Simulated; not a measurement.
# Gd2S4La2, PBE +U: a self-consistent calculation at fixed positions

Program: an electronic-structure code (development build), plane waves with its own PAW datasets. The cell is a known structure type with other elements put in, at an estimated volume. It was generated, and needn't be a real material.

## Input

Lengths are in Å, energies in eV and positions fractional. Keys for the starting density, mixing and convergence are left out.

```yaml
crystal:
  lattice:
    - [2.08677, 3.614395, 0.0]
    - [-2.08677, 1.204802, 6.90848]
    - [4.17354, -2.409593, 6.90848]
  atoms:
    - { symbol: Gd, position: [0.0, 0.0, 0.0], spin: 7.0 }
    - { symbol: Gd, position: [0.5, 0.5, 0.5], spin: -7.0 }
    - { symbol: S, position: [0.0, 0.518, 0.259], spin: 0.0 }
    - { symbol: S, position: [0.5, 0.018, 0.759], spin: 0.0 }
    - { symbol: S, position: [0.0, 0.482, 0.741], spin: 0.0 }
    - { symbol: S, position: [0.5, 0.982, 0.241], spin: 0.0 }
    - { symbol: La, position: [0.0, 0.0, 0.5], spin: 0.0 }
    - { symbol: La, position: [0.5, 0.5, 0.0], spin: 0.0 }
kpoints:
  mp_grid: { grid: [4, 3, 3], shift: [0.5, 0.5, 0.5] }
magnetization:
  spin_polarized: true
scf:
  occupations: { method: fermi_dirac }
hamiltonian:
  pseudopotentials: { kind: paw }
  xc: pbe
  hubbard:
    projectors: all-electron-ortho-atomic
    sites:
      - { species: Gd, l: f, u_eff: 6.81 }
      - { species: S, l: p, u_eff: 0.0 }
    v: [{ species: [Gd, S], l: [f, p], v: 1.23, r_cut: 3.432 }]
basis:
  ecutwfc: 420
```

## Result

- Free energy: -34788.8624 eV per cell, -4348.6078 eV per atom (its zero depends on the PAW datasets)
- Energy extrapolated to zero smearing: -34788.7812 eV per cell
- Valence electrons: 82
- k-points at the start of the run: 10
- Spin: collinear
- Total spin moment of the cell: about 0.0 μB

Electrons near each atom are the smooth valence density's integral over a sphere (radii in Å: Gd 1.40, S 1.32, La 1.40). The spheres may overlap, only waves up to 11 Å⁻¹ are summed, and the values aren't ionic charges. The spin moments are the program's own, from other spheres that don't overlap.

| Atom | Electrons | Spin moment, μB |
|---|---|---|
| Gd 1 | 15.65 | 7.07 |
| Gd 2 | 15.65 | -7.07 |
| S 3 | 5.38 | 0.01 |
| S 4 | 5.38 | -0.01 |
| S 5 | 5.38 | 0.01 |
| S 6 | 5.38 | -0.01 |
| La 7 | 8.18 | -0.02 |
| La 8 | 8.18 | 0.02 |

Long-wave Fourier components of the smooth valence density, as its integral over the cell times exp(-iG·r), in electrons:

| h k l | d, Å | Re | Im |
|---|---|---|---|
| 0 1 1 | 6.909 | 17.5 | 0.00 |
| 1 0 1 | 3.561 | 12.6 | 0.00 |
| 1 0 -1 | 3.561 | 12.6 | 0.00 |
| 0 1 -1 | 3.561 | 12.6 | 0.00 |
| 0 2 2 | 3.454 | 20.7 | 0.00 |
| 1 1 0 | 3.413 | 19.8 | 0.00 |
| 1 -1 0 | 3.413 | 19.8 | 0.00 |
| 0 0 2 | 3.413 | 19.8 | 0.00 |
| 1 1 2 | 2.964 | 38.4 | 0.00 |
| 1 -1 -2 | 2.964 | 38.4 | 0.00 |
| 0 2 0 | 2.964 | 38.4 | 0.00 |
| 1 2 1 | 2.724 | 9.80 | 0.00 |
| 1 -2 -1 | 2.724 | 9.80 | 0.00 |
| 0 1 3 | 2.724 | 9.79 | 0.00 |

This state isn't known to be the ground state.
